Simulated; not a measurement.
# Cd2Se4O10, a composed functional: a self-consistent calculation at fixed positions

Program: an electronic-structure code (development build), plane waves with its own PAW datasets. The cell matches entry 2010004 of the Crystallography Open Database, at 0.976 times its volume per atom.

## Input

Lengths are in Å, energies in eV and positions fractional. Keys for the starting density, mixing and convergence are left out.

```yaml
crystal:
  lattice:
    - [3.979003, 5.612953, 0.0]
    - [3.979003, -5.612953, 0.0]
    - [2.929119, 0.0, -5.202596]
  atoms:
    - { symbol: Cd, position: [0.58867, 0.41133, 0.75] }
    - { symbol: Cd, position: [0.41133, 0.58867, 0.25] }
    - { symbol: Se, position: [0.28494, 0.00388, 0.38141] }
    - { symbol: Se, position: [0.99612, 0.71506, 0.11859] }
    - { symbol: Se, position: [0.71506, 0.99612, 0.61859] }
    - { symbol: Se, position: [0.00388, 0.28494, 0.88141] }
    - { symbol: O, position: [0.4752, 0.9204, 0.2771] }
    - { symbol: O, position: [0.0796, 0.5248, 0.2229] }
    - { symbol: O, position: [0.5248, 0.0796, 0.7229] }
    - { symbol: O, position: [0.9204, 0.4752, 0.7771] }
    - { symbol: O, position: [0.4043, 0.2749, 0.1825] }
    - { symbol: O, position: [0.7251, 0.5957, 0.3175] }
    - { symbol: O, position: [0.5957, 0.7251, 0.8175] }
    - { symbol: O, position: [0.2749, 0.4043, 0.6825] }
    - { symbol: O, position: [0.0865, 0.9135, 0.25] }
    - { symbol: O, position: [0.9135, 0.0865, 0.75] }
kpoints:
  mp_grid: { grid: [3, 3, 4], shift: [0.0, 0.0, 0.0] }
magnetization:
  spin_polarized: false
scf:
  occupations: { method: fermi_dirac, width: 0.1281 }
  lower_state_search: "off"
hamiltonian:
  pseudopotentials: { kind: paw }
  xc: { exchange: rpw86, correlation: pbe }
basis:
  ecutwfc: 420
```

## Result

- Free energy: -44333.2902 eV per cell, -2770.8306 eV per atom (its zero depends on the PAW datasets)
- Energy extrapolated to zero smearing: -44333.2902 eV per cell
- Valence electrons: 164
- k-points at the start of the run: 14
- Spin: not polarised

Electrons near each atom are the smooth valence density's integral over a sphere (radii in Å: Cd 1.40, Se 1.40, O 0.95). The spheres may overlap, only waves up to 11 Å⁻¹ are summed, and the values aren't ionic charges.

| Atom | Electrons |
|---|---|
| Cd 1 | 18.70 |
| Cd 2 | 18.70 |
| Se 3 | 16.91 |
| Se 4 | 16.91 |
| Se 5 | 16.91 |
| Se 6 | 16.91 |
| O 7 | 5.81 |
| O 8 | 5.81 |
| O 9 | 5.81 |
| O 10 | 5.81 |
| O 11 | 5.82 |
| O 12 | 5.82 |
| O 13 | 5.82 |
| O 14 | 5.82 |
| O 15 | 5.82 |
| O 16 | 5.82 |

Long-wave Fourier components of the smooth valence density, as the integral over the cell of the density times exp(-iG·r), in electrons:

| h k l | d, Å | Re | Im |
|---|---|---|---|
| 0 1 0 | 5.900 | -10.8 | 0.00 |
| 1 0 0 | 5.900 | -10.8 | 0.00 |
| 1 -1 0 | 5.613 | 4.19 | 0.00 |
| 0 1 1 | 5.098 | 19.0 | 0.00 |
| 1 0 1 | 5.098 | -19.0 | 0.00 |
| 1 -1 1 | 3.816 | -19.8 | 0.00 |
| 1 -1 -1 | 3.816 | 19.8 | 0.00 |
| 1 1 0 | 3.467 | 4.23 | 0.00 |
| 1 -2 0 | 3.293 | -22.4 | 0.00 |
| 2 -1 0 | 3.293 | -22.4 | 0.00 |
| 0 1 -1 | 3.281 | -56.7 | 0.00 |
| 1 0 -1 | 3.281 | 56.7 | 0.00 |
| 0 2 1 | 3.203 | -59.7 | 0.00 |
| 2 0 1 | 3.203 | 59.7 | 0.00 |

This state isn't known to be the ground state.
